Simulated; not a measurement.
# Cs2YCl6Na, PBE: a self-consistent calculation at fixed positions

Program: an electronic-structure code (development build), plane waves with its own PAW datasets. The cell matches entry 4344487 of the Crystallography Open Database, at 1.005 times its volume per atom.

## Input

Lengths are in Å, energies in eV and positions fractional. Keys for the starting density, mixing and convergence are left out.

```yaml
crystal:
  lattice:
    - [0.0, 5.379347, 5.379347]
    - [5.379347, 0.0, 5.379347]
    - [5.379347, 5.379347, 0.0]
  atoms:
    - { symbol: Cs, position: [0.25, 0.25, 0.25] }
    - { symbol: Cs, position: [0.75, 0.75, 0.75] }
    - { symbol: "Y", position: [0.0, 0.0, 0.0] }
    - { symbol: Cl, position: [0.7561, 0.2439, 0.2439] }
    - { symbol: Cl, position: [0.2439, 0.7561, 0.2439] }
    - { symbol: Cl, position: [0.2439, 0.7561, 0.7561] }
    - { symbol: Cl, position: [0.7561, 0.2439, 0.7561] }
    - { symbol: Cl, position: [0.2439, 0.2439, 0.7561] }
    - { symbol: Cl, position: [0.7561, 0.7561, 0.2439] }
    - { symbol: Na, position: [0.5, 0.5, 0.5] }
kpoints:
  mp_grid: { grid: [3, 3, 3], shift: [0.0, 0.0, 0.0] }
magnetization:
  spin_polarized: false
scf:
  occupations: { method: fermi_dirac, width: 0.0109 }
  lower_state_search: "off"
hamiltonian:
  pseudopotentials: { kind: paw }
  xc: pbe
basis:
  ecutwfc: 420
```

## Result

- Free energy: -23175.2030 eV per cell, -2317.5203 eV per atom (its zero depends on the PAW datasets)
- Energy extrapolated to zero smearing: -23175.2030 eV per cell
- Valence electrons: 80
- k-points at the start of the run: 4
- Spin: not polarised

Electrons near each atom are the smooth valence density's integral over a sphere (radii in Å: Cs 1.40, Y 1.40, Cl 1.28, Na 1.40). The spheres may overlap, only waves up to 11 Å⁻¹ are summed, and the values aren't ionic charges.

| Atom | Electrons |
|---|---|
| Cs 1 | 6.67 |
| Cs 2 | 6.67 |
| Y 3 | 8.85 |
| Cl 4 | 6.25 |
| Cl 5 | 6.25 |
| Cl 6 | 6.25 |
| Cl 7 | 6.25 |
| Cl 8 | 6.25 |
| Cl 9 | 6.25 |
| Na 10 | 8.28 |

Long-wave Fourier components of the smooth valence density, as its integral over the cell times exp(-iG·r), in electrons:

| h k l | d, Å | Re | Im |
|---|---|---|---|
| 0 0 1 | 6.212 | 2.04 | 0.00 |
| 0 1 0 | 6.212 | 2.04 | 0.00 |
| 1 0 0 | 6.212 | 2.04 | 0.00 |
| 1 1 1 | 6.212 | 2.04 | 0.00 |
| 0 1 1 | 5.379 | 15.4 | 0.00 |
| 1 0 1 | 5.379 | 15.4 | 0.00 |
| 1 1 0 | 5.379 | 15.4 | 0.00 |
| 0 1 -1 | 3.804 | 13.2 | 0.00 |
| 1 0 -1 | 3.804 | 13.2 | 0.00 |
| 1 1 2 | 3.804 | 13.2 | 0.00 |
| 1 2 1 | 3.804 | 13.2 | 0.00 |
| 1 -1 0 | 3.804 | 13.2 | 0.00 |
| 2 1 1 | 3.804 | 13.2 | 0.00 |
| 0 1 2 | 3.244 | -1.50 | 0.00 |

This state isn't known to be the ground state.
